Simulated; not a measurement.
# LiAs, PBE: a self-consistent calculation at fixed positions

Program: an electronic-structure code (development build), plane waves with its own PAW datasets. The cell is a known structure type with other elements put in, at an estimated volume. It was generated, and needn't be a real material.

## Input

Lengths are in Å, energies in eV and positions fractional. Keys for the starting density, mixing and convergence are left out.

```yaml
crystal:
  lattice:
    - [0.0, 2.558475, 2.558475]
    - [2.558475, 0.0, 2.558475]
    - [2.558475, 2.558475, 0.0]
  atoms:
    - { symbol: Li, position: [0.0, 0.0, 0.0] }
    - { symbol: As, position: [0.5, 0.5, 0.5] }
kpoints:
  mp_grid: { grid: [6, 6, 6], shift: [0.0, 0.0, 0.0] }
magnetization:
  spin_polarized: false
scf:
  occupations: { method: gaussian, width: 0.0126 }
  lower_state_search: "off"
hamiltonian:
  pseudopotentials: { kind: paw }
  xc: pbe
basis:
  ecutwfc: 420
```

## Result

- Free energy: -5060.7625 eV per cell, -2530.3813 eV per atom (its zero depends on the PAW datasets)
- Energy extrapolated to zero smearing: -5060.7623 eV per cell
- Valence electrons: 18
- k-points at the start of the run: 16
- Spin: not polarised

Electrons near each atom are the smooth valence density's integral over a sphere (radii in Å: Li 1.40, As 1.40). The spheres may overlap, only waves up to 11 Å⁻¹ are summed, and the values aren't ionic charges.

| Atom | Electrons |
|---|---|
| Li 1 | 3.08 |
| As 2 | 13.81 |

Long-wave Fourier components of the smooth valence density, as its integral over the cell times exp(-iG·r), in electrons:

| h k l | d, Å | Re | Im |
|---|---|---|---|
| 0 0 1 | 2.954 | -8.05 | 0.00 |
| 0 1 0 | 2.954 | -8.05 | 0.00 |
| 1 0 0 | 2.954 | -8.05 | 0.00 |
| 1 1 1 | 2.954 | -8.05 | 0.00 |
| 0 1 1 | 2.558 | 10.6 | 0.00 |
| 1 0 1 | 2.558 | 10.6 | 0.00 |
| 1 1 0 | 2.558 | 10.6 | 0.00 |
| 0 1 -1 | 1.809 | 7.82 | 0.00 |
| 1 0 -1 | 1.809 | 7.82 | 0.00 |
| 1 1 2 | 1.809 | 7.82 | 0.00 |
| 1 2 1 | 1.809 | 7.82 | 0.00 |
| 1 -1 0 | 1.809 | 7.82 | 0.00 |
| 2 1 1 | 1.809 | 7.82 | 0.00 |
| 0 1 2 | 1.543 | -4.04 | 0.00 |

This state isn't known to be the ground state.
